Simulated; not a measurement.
# Li2SnZn, PBE: a self-consistent calculation at fixed positions

Program: an electronic-structure code (development build), plane waves with its own PAW datasets. The cell is strained, with displaced atoms. It was generated, and needn't be a real material.

## Input

Lengths are in Å, energies in eV and positions fractional. Keys for the starting density, mixing and convergence are left out.

```yaml
crystal:
  lattice:
    - [0.030531, 3.230077, 3.1616]
    - [3.239355, -0.014435, 3.206566]
    - [3.254751, 3.29044, -0.029831]
  atoms:
    - { symbol: Li, position: [0.289282, 0.184015, 0.239773] }
    - { symbol: Li, position: [0.829597, 0.709675, 0.731261] }
    - { symbol: Sn, position: [0.877975, 0.046373, 0.006183] }
    - { symbol: Zn, position: [0.435113, 0.494267, 0.521818] }
kpoints:
  mp_grid: { grid: [5, 5, 5], shift: [0.5, 0.0, 0.5] }
magnetization:
  spin_polarized: false
scf:
  occupations: { method: gaussian, width: 0.1114 }
  lower_state_search: "off"
hamiltonian:
  pseudopotentials: { kind: paw }
  xc: pbe
basis:
  ecutwfc: 420
```

## Result

- Free energy: -9752.4700 eV per cell, -2438.1175 eV per atom (its zero depends on the PAW datasets)
- Energy extrapolated to zero smearing: -9752.4654 eV per cell
- Valence electrons: 32
- k-points at the start of the run: 63
- Spin: not polarised

Electrons near each atom are the smooth valence density's integral over a sphere (radii in Å: Li 1.40, Sn 1.40, Zn 1.40). The spheres may overlap, only waves up to 11 Å⁻¹ are summed, and the values aren't ionic charges.

| Atom | Electrons |
|---|---|
| Li 1 | 3.14 |
| Li 2 | 3.04 |
| Sn 3 | 12.33 |
| Zn 4 | 11.08 |

Long-wave Fourier components of the smooth valence density, as its integral over the cell times exp(-iG·r), in electrons:

| h k l | d, Å | Re | Im |
|---|---|---|---|
| 0 0 1 | 3.772 | 0.25 | 0.90 |
| 0 1 0 | 3.749 | 0.19 | -2.98 |
| 1 1 1 | 3.727 | -0.99 | 1.19 |
| 1 0 0 | 3.680 | -1.19 | 2.70 |
| 1 0 1 | 3.267 | 11.3 | 9.32 |
| 0 1 1 | 3.232 | 13.4 | -5.35 |
| 1 1 0 | 3.198 | 11.7 | 7.87 |
| 1 1 2 | 2.314 | 15.8 | 4.05 |
| 0 1 -1 | 2.312 | 16.1 | 0.44 |
| 1 -1 0 | 2.281 | 11.9 | 5.87 |
| 1 2 1 | 2.279 | 15.5 | 4.40 |
| 1 0 -1 | 2.268 | 12.9 | 6.64 |
| 2 1 1 | 2.259 | 10.2 | 9.26 |
| 1 0 2 | 1.984 | -2.53 | 2.47 |

This state isn't known to be the ground state.
